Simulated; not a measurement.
# P2Co2Cr8, a composed functional: a self-consistent calculation at fixed positions

Program: an electronic-structure code (development build), plane waves with its own PAW datasets. The cell is a known structure type with other elements put in, at an estimated volume. It was generated, and needn't be a real material.

## Input

Lengths are in Å, energies in eV and positions fractional. Keys for the starting density, mixing and convergence are left out.

```yaml
crystal:
  lattice:
    - [5.755624, 0.0, 0.0]
    - [0.0, 5.755624, 0.0]
    - [0.0, 0.0, 4.700082]
  atoms:
    - { symbol: P, position: [0.5, 0.5, 0.25] }
    - { symbol: P, position: [0.5, 0.5, 0.75] }
    - { symbol: Co, position: [0.0, 0.0, 0.25] }
    - { symbol: Co, position: [0.0, 0.0, 0.75] }
    - { symbol: Cr, position: [0.162, 0.662, 0.0] }
    - { symbol: Cr, position: [0.338, 0.162, 0.0] }
    - { symbol: Cr, position: [0.838, 0.338, 0.0] }
    - { symbol: Cr, position: [0.662, 0.838, 0.0] }
    - { symbol: Cr, position: [0.162, 0.338, 0.5] }
    - { symbol: Cr, position: [0.338, 0.838, 0.5] }
    - { symbol: Cr, position: [0.838, 0.662, 0.5] }
    - { symbol: Cr, position: [0.662, 0.162, 0.5] }
kpoints:
  mp_grid: { grid: [3, 3, 4], shift: [0.5, 0.5, 0.0] }
magnetization:
  spin_polarized: false
scf:
  occupations: { method: fermi_dirac }
  lower_state_search: "off"
hamiltonian:
  pseudopotentials: { kind: paw }
  xc:
    exchange: { pbe: { weight: 1.0, kappa: 0.562, mu: 0.112 } }
    correlation: pbe
total_charge: 2
basis:
  ecutwfc: 420
```

## Result

- Free energy: -38383.3769 eV per cell, -3198.6147 eV per atom (its zero depends on the PAW datasets)
- Energy extrapolated to zero smearing: -38383.1336 eV per cell
- Valence electrons: 154
- k-points at the start of the run: 9
- Spin: not polarised

Electrons near each atom are the smooth valence density's integral over a sphere (radii in Å: P 1.39, Co 1.39, Cr 1.40). The spheres may overlap, only waves up to 11 Å⁻¹ are summed, and the values aren't ionic charges.

| Atom | Electrons |
|---|---|
| P 1 | 5.13 |
| P 2 | 5.13 |
| Co 3 | 17.15 |
| Co 4 | 17.15 |
| Cr 5 | 13.31 |
| Cr 6 | 13.31 |
| Cr 7 | 13.31 |
| Cr 8 | 13.31 |
| Cr 9 | 13.31 |
| Cr 10 | 13.31 |
| Cr 11 | 13.31 |
| Cr 12 | 13.31 |

Long-wave Fourier components of the smooth valence density, as its integral over the cell times exp(-iG·r), in electrons:

| h k l | d, Å | Re | Im |
|---|---|---|---|
| 0 1 0 | 5.756 | 23.6 | 0.00 |
| 1 0 0 | 5.756 | 23.6 | 0.00 |
| 1 1 0 | 4.070 | 9.74 | 0.00 |
| 1 -1 0 | 4.070 | 9.74 | 0.00 |
| 0 2 0 | 2.878 | -4.86 | 0.00 |
| 2 0 0 | 2.878 | -4.86 | 0.00 |
| 1 2 0 | 2.574 | 20.7 | 0.00 |
| 1 -2 0 | 2.574 | 20.7 | 0.00 |
| 2 1 0 | 2.574 | 20.7 | 0.00 |
| 2 -1 0 | 2.574 | 20.7 | 0.00 |
| 0 0 2 | 2.350 | 37.9 | 0.00 |
| 1 2 1 | 2.258 | -44.8 | 0.00 |
| 1 2 -1 | 2.258 | -44.8 | 0.00 |
| 1 -2 1 | 2.258 | 44.8 | 0.00 |

This state isn't known to be the ground state.
